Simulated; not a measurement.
# Cu2TaO3, PBEsol +U with spin-orbit coupling: a self-consistent calculation at fixed positions

Program: an electronic-structure code (development build), plane waves with its own PAW datasets. The cell is a known structure type with other elements put in, at an estimated volume. It was generated, and needn't be a real material.

## Input

Lengths are in Å, energies in eV and positions fractional. Keys for the starting density, mixing and convergence are left out.

```yaml
crystal:
  lattice:
    - [2.636123, 4.565898, 0.0]
    - [-2.636123, 4.565898, 0.0]
    - [0.0, 0.0, 3.545216]
  atoms:
    - { symbol: Cu, position: [0.3333, 0.3334, 0.5], spin: 1, spin_axis: [0.0, 0.0, 1.0] }
    - { symbol: Cu, position: [0.6666, 0.6667, 0.5], spin: 1, spin_axis: [0.0, 0.0, 1.0] }
    - { symbol: Ta, position: [0.0, 0.0, 0.0] }
    - { symbol: O, position: [0.5, 0.5, 0.0] }
    - { symbol: O, position: [0.5, 0.0, 0.0] }
    - { symbol: O, position: [0.0, 0.5, 0.0] }
kpoints:
  mp_grid: { grid: [4, 4, 5], shift: [0.0, 0.0, 0.5] }
magnetization:
  noncollinear: true
  spin_orbit: true
scf:
  occupations: { method: fermi_dirac }
hamiltonian:
  pseudopotentials: { kind: paw_fr }
  xc: pbesol
  hubbard:
    projectors: all-electron-ortho-atomic
    sites: [{ species: Cu, l: d, u: 6.59, j: 0.96 }]
basis:
  ecutwfc: 420
```

## Result

- Free energy: -24678.8084 eV per cell, -4113.1347 eV per atom (its zero depends on the PAW datasets)
- Energy extrapolated to zero smearing: -24678.7278 eV per cell
- Valence electrons: 69
- k-points at the start of the run: 30
- Spin: spinor wavefunctions
- Total spin moment of the cell: about (0.0, 0.0, 0.0) μB

Electrons near each atom are the smooth valence density's integral over a sphere (radii in Å: Cu 1.40, Ta 1.40, O 0.95). The spheres may overlap, only waves up to 11 Å⁻¹ are summed, and the values aren't ionic charges. The spin moments are the program's own, under a smooth weight round each atom that overlaps its neighbours', so an atom can show some of a neighbour's spin and they needn't add up to the total.

| Atom | Electrons | Spin moment (x, y, z), μB |
|---|---|---|
| Cu 1 | 18.23 | 0.00, 0.00, -0.06 |
| Cu 2 | 18.23 | 0.00, 0.00, -0.06 |
| Ta 3 | 10.33 | 0.00, 0.00, 0.42 |
| O 4 | 5.38 | 0.00, 0.00, -0.22 |
| O 5 | 5.37 | 0.00, 0.00, -0.22 |
| O 6 | 5.37 | 0.00, 0.00, -0.22 |

Eigenvalues of the Hubbard occupation matrices (spin and orbital together):

- Cu 1 3d: 0.95 0.96 0.98 0.98 0.98 0.98 0.98 0.98 0.99 0.99
- Cu 2 3d: 0.95 0.96 0.98 0.98 0.98 0.98 0.98 0.98 0.99 0.99

Long-wave Fourier components of the smooth valence density, as its integral over the cell times exp(-iG·r), in electrons:

| h k l | d, Å | Re | Im |
|---|---|---|---|
| 0 1 0 | 4.566 | -12.9 | 0.01 |
| 1 0 0 | 4.566 | -12.9 | -0.01 |
| 1 1 0 | 4.566 | -12.9 | 0.00 |
| 0 0 1 | 3.545 | -9.26 | 0.00 |
| 0 1 1 | 2.800 | 15.7 | 0.00 |
| 0 1 -1 | 2.800 | 15.7 | 0.00 |
| 1 0 1 | 2.800 | 15.7 | 0.00 |
| 1 0 -1 | 2.800 | 15.7 | 0.00 |
| 1 1 1 | 2.800 | 15.7 | 0.00 |
| 1 1 -1 | 2.800 | 15.7 | 0.00 |
| 1 -1 0 | 2.636 | 28.9 | 0.02 |
| 2 1 0 | 2.636 | 28.9 | 0.01 |
| 1 2 0 | 2.636 | 28.9 | -0.01 |
| 0 2 0 | 2.283 | 2.27 | 0.01 |

This state isn't known to be the ground state.
